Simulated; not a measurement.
# Bi2Se4Sn, a composed functional: a self-consistent calculation at fixed positions

Program: an electronic-structure code (development build), plane waves with its own PAW datasets. The cell is a known structure type with other elements put in, then strained and with its atoms displaced. It was generated, and needn't be a real material.

## Input

Lengths are in Å, energies in eV and positions fractional. Keys for the starting density, mixing and convergence are left out.

```yaml
crystal:
  lattice:
    - [0.008047, 5.778819, -0.019305]
    - [5.763821, 0.008047, -0.005916]
    - [2.891851, 2.912743, -5.807588]
  atoms:
    - { symbol: Bi, position: [0.486882, 0.489686, 0.004288] }
    - { symbol: Bi, position: [0.244971, 0.752871, 0.494794] }
    - { symbol: Se, position: [0.877679, 0.315723, 0.759441] }
    - { symbol: Se, position: [0.672003, 0.640908, 0.241041] }
    - { symbol: Se, position: [0.346653, 0.898219, 0.780663] }
    - { symbol: Se, position: [0.12976, 0.149071, 0.194878] }
    - { symbol: Sn, position: [0.723279, 0.246459, 0.506322] }
kpoints:
  mp_grid: { grid: [2, 2, 2], shift: [0, 0, 0] }
magnetization:
  spin_polarized: false
scf:
  occupations: { method: fermi_dirac, width: 0.0463 }
hamiltonian:
  pseudopotentials: { kind: paw }
  xc:
    exchange: pbe
    correlation: pbe
    exx: { coeff: 0.235, omega: 0.199 }
basis:
  ecutwfc: 420
```

## Result

The hybrid ran on the mesh above. Its free energy and density were then corrected to a 4×4×3 mesh, by adding the change that a PBE run showed between the two meshes.

- Free energy: -52707.1097 eV per cell, -7529.5871 eV per atom (its zero depends on the PAW datasets)
- Valence electrons: 108
- k-points at the start of the run: 8
- Spin: not polarised

Electrons near each atom are the smooth valence density's integral over a sphere (radii in Å: Bi 1.40, Se 1.40, Sn 1.40). The spheres may overlap, only waves up to 11 Å⁻¹ are summed, and the values aren't ionic charges.

| Atom | Electrons |
|---|---|
| Bi 1 | 13.04 |
| Bi 2 | 12.84 |
| Se 3 | 15.16 |
| Se 4 | 15.21 |
| Se 5 | 15.21 |
| Se 6 | 15.26 |
| Sn 7 | 12.49 |

Long-wave Fourier components of the smooth valence density, as the integral over the cell of the density times exp(-iG·r), in electrons:

| h k l | d, Å | Re | Im |
|---|---|---|---|
| 0 0 1 | 5.795 | -2.43 | 0.32 |
| 1 0 1 | 5.185 | -4.71 | -4.76 |
| 0 1 1 | 5.165 | -2.35 | 3.20 |
| 1 0 0 | 5.158 | -8.01 | -1.12 |
| 0 1 0 | 5.157 | -6.10 | -5.21 |
| 1 1 1 | 4.087 | -9.76 | 3.10 |
| 1 -1 0 | 4.075 | -8.63 | -1.92 |
| 1 1 2 | 3.349 | 25.1 | 46.1 |
| 1 -1 1 | 3.339 | 26.3 | -42.5 |
| 1 1 0 | 3.330 | 23.8 | -41.7 |
| 1 -1 -1 | 3.328 | 29.6 | 45.8 |
| 1 0 2 | 3.222 | -12.8 | -8.75 |
| 0 1 2 | 3.212 | -17.4 | 1.50 |
| 0 1 -1 | 3.206 | -9.83 | -7.83 |

This state isn't known to be the ground state.
